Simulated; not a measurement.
# AsC4H12, PBE: a self-consistent calculation at fixed positions

Program: an electronic-structure code (development build), plane waves with its own PAW datasets. The system is an isolated atom, molecule or cluster in a periodic box. It carries a charge of -1 e.

## Input

Lengths are in Å, energies in eV and positions fractional. Keys for the starting density, mixing and convergence are left out.

```yaml
crystal:
  lattice:
    - [13.09724, 0.0, 0.0]
    - [0.0, 13.09724, 0.0]
    - [0.0, 0.0, 13.09724]
  atoms:
    - { symbol: As, position: [0.5, 0.5, 0.5] }
    - { symbol: C, position: [0.582842968, 0.582842968, 0.582842968] }
    - { symbol: H, position: [0.566626591, 0.566626591, 0.662844421] }
    - { symbol: H, position: [0.662844421, 0.566626591, 0.566626591] }
    - { symbol: H, position: [0.566626591, 0.662844421, 0.566626591] }
    - { symbol: C, position: [0.582842968, 0.417157032, 0.417157032] }
    - { symbol: H, position: [0.630771811, 0.369228189, 0.465446019] }
    - { symbol: H, position: [0.534553981, 0.369228189, 0.369228189] }
    - { symbol: H, position: [0.630771811, 0.465446019, 0.369228189] }
    - { symbol: C, position: [0.417157032, 0.582842968, 0.417157032] }
    - { symbol: H, position: [0.369228189, 0.630771811, 0.465446019] }
    - { symbol: H, position: [0.465446019, 0.630771811, 0.369228189] }
    - { symbol: H, position: [0.369228189, 0.534553981, 0.369228189] }
    - { symbol: C, position: [0.417157032, 0.417157032, 0.582842968] }
    - { symbol: H, position: [0.433373409, 0.433373409, 0.662844421] }
    - { symbol: H, position: [0.337155579, 0.433373409, 0.566626591] }
    - { symbol: H, position: [0.433373409, 0.337155579, 0.566626591] }
kpoints:
  mp_grid: { grid: [1, 1, 1], shift: [0.0, 0.0, 0.0] }
magnetization:
  spin_polarized: false
scf:
  occupations: { method: methfessel_paxton, width: 0.0532 }
  lower_state_search: "off"
hamiltonian:
  pseudopotentials: { kind: paw }
  xc: pbe
total_charge: -1
basis:
  ecutwfc: 420
```

## Result

- Free energy: -6050.9937 eV per cell, -355.9408 eV per atom (its zero depends on the PAW datasets)
- Energy extrapolated to zero smearing: -6050.9937 eV per cell
- Valence electrons: 44
- k-points at the start of the run: 1
- Spin: not polarised

Electrons near each atom are the smooth valence density's integral over a sphere (radii in Å: As 1.40, C 1.06, H 0.66). The spheres may overlap, only waves up to 11 Å⁻¹ are summed, and the values aren't ionic charges.

| Atom | Electrons |
|---|---|
| As 1 | 15.17 |
| C 2 | 4.54 |
| H 3 | 0.86 |
| H 4 | 0.86 |
| H 5 | 0.86 |
| C 6 | 4.54 |
| H 7 | 0.86 |
| H 8 | 0.86 |
| H 9 | 0.86 |
| C 10 | 4.54 |
| H 11 | 0.86 |
| H 12 | 0.86 |
| H 13 | 0.86 |
| C 14 | 4.54 |
| H 15 | 0.86 |
| H 16 | 0.86 |
| H 17 | 0.86 |

Long-wave Fourier components of the smooth valence density, as the integral over the cell of the density times exp(-iG·r), in electrons:

| h k l | d, Å | Re | Im |
|---|---|---|---|
| 0 0 1 | 13.097 | -37.1 | -0.04 |
| 0 1 0 | 13.097 | -37.1 | 0.00 |
| 1 0 0 | 13.097 | -37.1 | 0.00 |
| 0 1 1 | 9.261 | 32.1 | 0.00 |
| 0 1 -1 | 9.261 | 32.1 | 0.00 |
| 1 0 1 | 9.261 | 32.1 | 0.00 |
| 1 0 -1 | 9.261 | 32.1 | 0.00 |
| 1 1 0 | 9.261 | 32.1 | 0.00 |
| 1 -1 0 | 9.261 | 32.1 | 0.00 |
| 1 1 1 | 7.562 | -28.1 | -3.10 |
| 1 1 -1 | 7.562 | -28.1 | 3.10 |
| 1 -1 1 | 7.562 | -28.1 | 3.20 |
| 1 -1 -1 | 7.562 | -28.1 | -3.20 |
| 0 0 2 | 6.549 | 23.5 | 0.09 |

This state isn't known to be the ground state.
